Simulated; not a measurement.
# K4HgP2, PBE: a self-consistent calculation at fixed positions

Program: an electronic-structure code (development build), plane waves with its own PAW datasets. The cell is strained, with displaced atoms. It was generated, and needn't be a real material.

## Input

Lengths are in Å, energies in eV and positions fractional. Keys for the starting density, mixing and convergence are left out.

```yaml
crystal:
  lattice:
    - [2.871613, 5.003289, -0.052229]
    - [-2.853076, 4.992587, -0.007514]
    - [-0.077082, -3.386649, 9.075666]
  atoms:
    - { symbol: K, position: [0.367614, 0.423012, 0.146527] }
    - { symbol: K, position: [0.629609, 0.583266, 0.833475] }
    - { symbol: Hg, position: [0.012533, 0.025355, 0.993359] }
    - { symbol: P, position: [0.077861, 0.096926, 0.278398] }
    - { symbol: P, position: [0.910887, 0.895602, 0.706337] }
    - { symbol: K, position: [0.230301, 0.23715, 0.62772] }
    - { symbol: K, position: [0.837365, 0.788007, 0.384285] }
kpoints:
  mp_grid: { grid: [4, 4, 2], shift: [0.5, 0.5, 0.5] }
magnetization:
  spin_polarized: false
scf:
  occupations: { method: fermi_dirac }
  lower_state_search: "off"
hamiltonian:
  pseudopotentials: { kind: paw }
  xc: pbe
basis:
  ecutwfc: 420
```

## Result

- Free energy: -21478.1360 eV per cell, -3068.3051 eV per atom (its zero depends on the PAW datasets)
- Energy extrapolated to zero smearing: -21478.1352 eV per cell
- Valence electrons: 66
- k-points at the start of the run: 16
- Spin: not polarised

Electrons near each atom are the smooth valence density's integral over a sphere (radii in Å: K 1.40, Hg 1.40, P 1.39). The spheres may overlap, only waves up to 11 Å⁻¹ are summed, and the values aren't ionic charges.

| Atom | Electrons |
|---|---|
| K 1 | 7.83 |
| K 2 | 7.83 |
| Hg 3 | 18.59 |
| P 4 | 4.24 |
| P 5 | 4.27 |
| K 6 | 7.85 |
| K 7 | 7.86 |

Long-wave Fourier components of the smooth valence density, as its integral over the cell times exp(-iG·r), in electrons:

| h k l | d, Å | Re | Im |
|---|---|---|---|
| 0 0 1 | 9.054 | 13.9 | 1.68 |
| 1 1 -1 | 4.926 | 16.7 | -4.91 |
| 0 1 0 | 4.886 | 12.4 | -2.41 |
| 1 0 0 | 4.877 | 17.9 | -2.09 |
| 1 0 -1 | 4.701 | 9.52 | -0.08 |
| 1 1 0 | 4.672 | 10.5 | -0.28 |
| 0 1 -1 | 4.647 | 6.82 | -2.79 |
| 0 0 2 | 4.527 | 4.98 | 0.01 |
| 1 1 -2 | 4.048 | 2.92 | -4.13 |
| 0 1 1 | 4.020 | 6.53 | -3.39 |
| 1 0 1 | 3.976 | 3.86 | -3.02 |
| 1 0 -2 | 3.705 | 31.3 | -4.87 |
| 1 1 1 | 3.656 | 30.8 | -6.44 |
| 0 1 -2 | 3.649 | 29.6 | -4.47 |

This state isn't known to be the ground state.
